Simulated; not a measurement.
# O2Na5SNi, a composed functional: a self-consistent calculation at fixed positions

Program: an electronic-structure code (development build), plane waves with its own PAW datasets. The cell is strained, with displaced atoms. It was generated, and needn't be a real material.

## Input

Lengths are in Å, energies in eV and positions fractional. Keys for the starting density, mixing and convergence are left out.

```yaml
crystal:
  lattice:
    - [4.580481, 0.01326, 0.000125]
    - [0.01326, 4.573658, 0.010224]
    - [0.000221, 0.018167, 8.145025]
  atoms:
    - { symbol: O, position: [0.004181, 0.951996, 0.223089] }
    - { symbol: O, position: [0.98484, 0.007785, 0.775179] }
    - { symbol: Na, position: [0.964262, 0.488716, 0.273543] }
    - { symbol: Na, position: [0.493371, 0.007101, 0.255931] }
    - { symbol: Na, position: [0.993636, 0.529172, 0.748842] }
    - { symbol: Na, position: [0.51978, 0.027987, 0.731979] }
    - { symbol: S, position: [0.512998, 0.516043, 0.497162] }
    - { symbol: Na, position: [0.014507, 0.029505, 0.503692] }
    - { symbol: Ni, position: [0.990258, 0.991361, 0.004064] }
kpoints:
  mp_grid: { grid: [4, 4, 3], shift: [0.0, 0.5, 0.0] }
magnetization:
  spin_polarized: false
scf:
  occupations: { method: gaussian, width: 0.0513 }
  lower_state_search: "off"
hamiltonian:
  pseudopotentials: { kind: paw }
  xc: { exchange: { b88: 0.71, slater: 0.29 }, correlation: pbe }
basis:
  ecutwfc: 420
```

## Result

- Free energy: -15229.9351 eV per cell, -1692.2150 eV per atom (its zero depends on the PAW datasets)
- Energy extrapolated to zero smearing: -15229.9165 eV per cell
- Valence electrons: 81
- k-points at the start of the run: 24
- Spin: not polarised

Electrons near each atom are the smooth valence density's integral over a sphere (radii in Å: O 0.95, Na 1.40, S 1.32, Ni 1.38). The spheres may overlap, only waves up to 11 Å⁻¹ are summed, and the values aren't ionic charges.

| Atom | Electrons |
|---|---|
| O 1 | 5.64 |
| O 2 | 5.62 |
| Na 3 | 8.43 |
| Na 4 | 8.37 |
| Na 5 | 8.40 |
| Na 6 | 8.41 |
| S 7 | 5.24 |
| Na 8 | 8.40 |
| Ni 9 | 17.97 |

Long-wave Fourier components of the smooth valence density, as its integral over the cell times exp(-iG·r), in electrons:

| h k l | d, Å | Re | Im |
|---|---|---|---|
| 0 0 1 | 8.145 | 2.56 | -0.28 |
| 1 0 0 | 4.580 | 29.8 | 3.66 |
| 0 1 0 | 4.574 | 29.6 | 0.45 |
| 0 0 2 | 4.072 | -12.4 | -0.16 |
| 0 1 1 | 3.995 | 14.6 | 2.21 |
| 1 0 1 | 3.993 | 13.0 | 1.20 |
| 1 0 -1 | 3.992 | 14.0 | 0.77 |
| 0 1 -1 | 3.980 | 12.6 | 2.23 |
| 1 1 0 | 3.246 | 6.04 | 1.74 |
| 1 -1 0 | 3.227 | 5.84 | -3.55 |
| 0 1 2 | 3.048 | 9.16 | -4.61 |
| 1 0 2 | 3.043 | 8.62 | -0.48 |
| 1 0 -2 | 3.043 | 9.41 | -3.67 |
| 0 1 -2 | 3.035 | 8.41 | 3.31 |

This state isn't known to be the ground state.
